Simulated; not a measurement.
# ThCs2Cl6, r2SCAN: a self-consistent calculation at fixed positions

Program: an electronic-structure code (development build), plane waves with its own PAW datasets. The cell is a known structure type with other elements put in, at an estimated volume. It was generated, and needn't be a real material.

## Input

Lengths are in Å, energies in eV and positions fractional. Keys for the starting density, mixing and convergence are left out.

```yaml
crystal:
  lattice:
    - [0.0, 5.279401, 5.279401]
    - [5.279401, 0.0, 5.279401]
    - [5.279401, 5.279401, 0.0]
  atoms:
    - { symbol: Th, position: [0.0, 0.0, 0.0] }
    - { symbol: Cs, position: [0.25, 0.25, 0.25] }
    - { symbol: Cs, position: [0.75, 0.75, 0.75] }
    - { symbol: Cl, position: [0.77, 0.23, 0.23] }
    - { symbol: Cl, position: [0.23, 0.77, 0.23] }
    - { symbol: Cl, position: [0.23, 0.77, 0.77] }
    - { symbol: Cl, position: [0.77, 0.23, 0.77] }
    - { symbol: Cl, position: [0.23, 0.23, 0.77] }
    - { symbol: Cl, position: [0.77, 0.77, 0.23] }
kpoints:
  mp_grid: { grid: [3, 3, 3], shift: [0.0, 0.0, 0.0] }
magnetization:
  spin_polarized: false
scf:
  occupations: { method: fermi_dirac, width: 0.0856 }
  lower_state_search: "off"
hamiltonian:
  pseudopotentials: { kind: paw }
  xc: r2scan
basis:
  ecutwfc: 500
```

## Result

- Free energy: -31136.8471 eV per cell, -3459.6497 eV per atom (its zero depends on the PAW datasets)
- Energy extrapolated to zero smearing: -31136.8471 eV per cell
- Valence electrons: 72
- k-points at the start of the run: 4
- Spin: not polarised

Electrons near each atom are the smooth valence density's integral over a sphere (radii in Å: Th 1.40, Cs 1.40, Cl 1.28). The spheres may overlap, only waves up to 11 Å⁻¹ are summed, and the values aren't ionic charges.

| Atom | Electrons |
|---|---|
| Th 1 | 9.15 |
| Cs 2 | 6.67 |
| Cs 3 | 6.67 |
| Cl 4 | 6.38 |
| Cl 5 | 6.38 |
| Cl 6 | 6.38 |
| Cl 7 | 6.38 |
| Cl 8 | 6.38 |
| Cl 9 | 6.38 |

Long-wave Fourier components of the smooth valence density, as the integral over the cell of the density times exp(-iG·r), in electrons:

| h k l | d, Å | Re | Im |
|---|---|---|---|
| 0 0 1 | 6.096 | 13.2 | 0.00 |
| 0 1 0 | 6.096 | 13.2 | 0.00 |
| 1 0 0 | 6.096 | 13.2 | 0.00 |
| 1 1 1 | 6.096 | 13.2 | 0.00 |
| 0 1 1 | 5.279 | 7.83 | 0.00 |
| 1 0 1 | 5.279 | 7.83 | 0.00 |
| 1 1 0 | 5.279 | 7.83 | 0.00 |
| 0 1 -1 | 3.733 | 5.68 | 0.00 |
| 1 0 -1 | 3.733 | 5.68 | 0.00 |
| 1 1 2 | 3.733 | 5.68 | 0.00 |
| 1 -1 0 | 3.733 | 5.68 | 0.00 |
| 1 2 1 | 3.733 | 5.68 | 0.00 |
| 2 1 1 | 3.733 | 5.68 | 0.00 |
| 0 1 2 | 3.184 | 3.46 | 0.00 |

This state isn't known to be the ground state.
